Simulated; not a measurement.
# Cl8Fe4, PBE: a self-consistent calculation at fixed positions

Program: an electronic-structure code (development build), plane waves with its own PAW datasets. The cell is a known structure type with other elements put in, at an estimated volume. It was generated, and needn't be a real material.

## Input

Lengths are in Å, energies in eV and positions fractional. Keys for the starting density, mixing and convergence are left out.

```yaml
crystal:
  lattice:
    - [7.198284, 0.0, 0.0]
    - [0.0, 8.504376, 0.0]
    - [0.0, 0.0, 4.091928]
  atoms:
    - { symbol: Cl, position: [0.022, 0.845, 0.25] }
    - { symbol: Cl, position: [0.978, 0.155, 0.75] }
    - { symbol: Cl, position: [0.522, 0.655, 0.25] }
    - { symbol: Cl, position: [0.478, 0.345, 0.75] }
    - { symbol: Cl, position: [0.644, 0.075, 0.25] }
    - { symbol: Cl, position: [0.356, 0.925, 0.75] }
    - { symbol: Cl, position: [0.144, 0.425, 0.25] }
    - { symbol: Cl, position: [0.856, 0.575, 0.75] }
    - { symbol: Fe, position: [0.231, 0.074, 0.25], spin: 4.0 }
    - { symbol: Fe, position: [0.769, 0.926, 0.75], spin: -4.0 }
    - { symbol: Fe, position: [0.731, 0.426, 0.25], spin: 4.0 }
    - { symbol: Fe, position: [0.269, 0.574, 0.75], spin: -4.0 }
kpoints:
  mp_grid: { grid: [3, 2, 5], shift: [0.0, 0.5, 0.0] }
magnetization:
  spin_polarized: true
scf:
  occupations: { method: fermi_dirac, width: 0.0334 }
hamiltonian:
  pseudopotentials: { kind: paw }
  xc: pbe
basis:
  ecutwfc: 420
```

## Result

- Free energy: -26561.6796 eV per cell, -2213.4733 eV per atom (its zero depends on the PAW datasets)
- Energy extrapolated to zero smearing: -26561.6702 eV per cell
- Valence electrons: 120
- k-points at the start of the run: 6
- Spin: collinear
- Total spin moment of the cell: about 0.0 μB

Electrons near each atom are the smooth valence density's integral over a sphere (radii in Å: Cl 1.28, Fe 1.40). The spheres may overlap, only waves up to 11 Å⁻¹ are summed, and the values aren't ionic charges. The spin moments are the program's own, from other spheres that don't overlap.

| Atom | Electrons | Spin moment, μB |
|---|---|---|
| Cl 1 | 6.19 | 0.02 |
| Cl 2 | 6.19 | -0.02 |
| Cl 3 | 6.19 | 0.02 |
| Cl 4 | 6.19 | -0.02 |
| Cl 5 | 6.19 | -0.05 |
| Cl 6 | 6.19 | 0.05 |
| Cl 7 | 6.19 | -0.05 |
| Cl 8 | 6.19 | 0.05 |
| Fe 9 | 14.76 | 3.46 |
| Fe 10 | 14.76 | -3.46 |
| Fe 11 | 14.76 | 3.46 |
| Fe 12 | 14.76 | -3.46 |

Long-wave Fourier components of the smooth valence density, as the integral over the cell of the density times exp(-iG·r), in electrons:

| h k l | d, Å | Re | Im |
|---|---|---|---|
| 1 1 0 | 5.494 | 6.16 | 0.00 |
| 1 -1 0 | 5.494 | 6.16 | 0.00 |
| 0 2 0 | 4.252 | 35.9 | 0.00 |
| 0 1 1 | 3.687 | -15.4 | 0.00 |
| 0 1 -1 | 3.687 | 15.4 | 0.00 |
| 1 2 0 | 3.661 | -25.7 | 0.00 |
| 1 -2 0 | 3.661 | 25.7 | 0.00 |
| 2 0 0 | 3.599 | -35.0 | 0.00 |
| 2 1 0 | 3.314 | -8.61 | 0.00 |
| 2 -1 0 | 3.314 | 8.61 | 0.00 |
| 1 1 1 | 3.282 | -32.0 | 0.00 |
| 1 1 -1 | 3.282 | 32.0 | 0.00 |
| 1 -1 1 | 3.282 | -32.0 | 0.00 |
| 1 -1 -1 | 3.282 | 32.0 | 0.00 |

A later search on this cell and these settings reached a state 1.4 meV per atom lower, so the state above isn't the ground state.
